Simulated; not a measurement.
# Nd3InF, PBE with spin-orbit coupling: a self-consistent calculation at fixed positions

Program: an electronic-structure code (development build), plane waves with its own PAW datasets. The cell is a known structure type with other elements put in, at an estimated volume. It was generated, and needn't be a real material.

## Input

Lengths are in Å, energies in eV and positions fractional. Keys for the starting density, mixing and convergence are left out.

```yaml
crystal:
  lattice:
    - [5.081316, 0.0, 0.0]
    - [0.0, 5.081316, 0.0]
    - [0.0, 0.0, 5.081316]
  atoms:
    - { symbol: Nd, position: [0.0, 0.5, 0.5], spin: 3, spin_axis: [0.0, 0.0, 1.0] }
    - { symbol: Nd, position: [0.5, 0.0, 0.5], spin: -3, spin_axis: [0.0, 0.0, 1.0] }
    - { symbol: Nd, position: [0.5, 0.5, 0.0], spin: 3, spin_axis: [0.0, 0.0, 1.0] }
    - { symbol: In, position: [0.0, 0.0, 0.0] }
    - { symbol: F, position: [0.5, 0.5, 0.5] }
kpoints:
  mp_grid: { grid: [4, 4, 4], shift: [0.0, 0.0, 0.0] }
magnetization:
  noncollinear: true
  spin_orbit: true
scf:
  occupations: { method: fermi_dirac, width: 0.0313 }
hamiltonian:
  pseudopotentials: { kind: paw_fr }
  xc: pbe
basis:
  ecutwfc: 420
```

## Result

- Free energy: -28425.6243 eV per cell, -5685.1249 eV per atom (its zero depends on the PAW datasets)
- Energy extrapolated to zero smearing: -28425.6070 eV per cell
- Valence electrons: 62
- k-points at the start of the run: 27
- Spin: spinor wavefunctions
- Total spin moment of the cell: about (0.0, 0.0, 4.2) μB

Electrons near each atom are the smooth valence density's integral over a sphere (radii in Å: Nd 1.40, In 1.40, F 0.96). The spheres may overlap, only waves up to 11 Å⁻¹ are summed, and the values aren't ionic charges. The spin moments are the program's own, under a smooth weight round each atom that overlaps its neighbours', so an atom can show some of a neighbour's spin and they needn't add up to the total.

| Atom | Electrons | Spin moment (x, y, z), μB |
|---|---|---|
| Nd 1 | 11.63 | 0.00, 0.00, 3.19 |
| Nd 2 | 11.61 | 0.00, 0.00, -3.01 |
| Nd 3 | 11.63 | 0.00, 0.00, 3.18 |
| In 4 | 11.44 | 0.00, 0.00, -0.02 |
| F 5 | 6.73 | 0.00, 0.00, 0.07 |

Long-wave Fourier components of the smooth valence density, as its integral over the cell times exp(-iG·r), in electrons:

| h k l | d, Å | Re | Im |
|---|---|---|---|
| 0 0 1 | 5.081 | -5.99 | 0.00 |
| 0 1 0 | 5.081 | -6.03 | 0.00 |
| 1 0 0 | 5.081 | -5.99 | 0.00 |
| 0 1 1 | 3.593 | 6.45 | 0.00 |
| 0 1 -1 | 3.593 | 6.45 | 0.00 |
| 1 0 1 | 3.593 | 6.43 | 0.00 |
| 1 0 -1 | 3.593 | 6.43 | 0.00 |
| 1 1 0 | 3.593 | 6.45 | 0.00 |
| 1 -1 0 | 3.593 | 6.45 | 0.00 |
| 1 1 1 | 2.934 | 21.3 | 0.00 |
| 1 1 -1 | 2.934 | 21.3 | 0.00 |
| 1 -1 1 | 2.934 | 21.3 | 0.00 |
| 1 -1 -1 | 2.934 | 21.3 | 0.00 |
| 0 0 2 | 2.541 | 26.9 | 0.00 |

A later search on this cell and these settings reached a state 44 meV per atom lower, so the state above isn't the ground state. An open f shell has many self-consistent states, and a run often ends in a higher one.
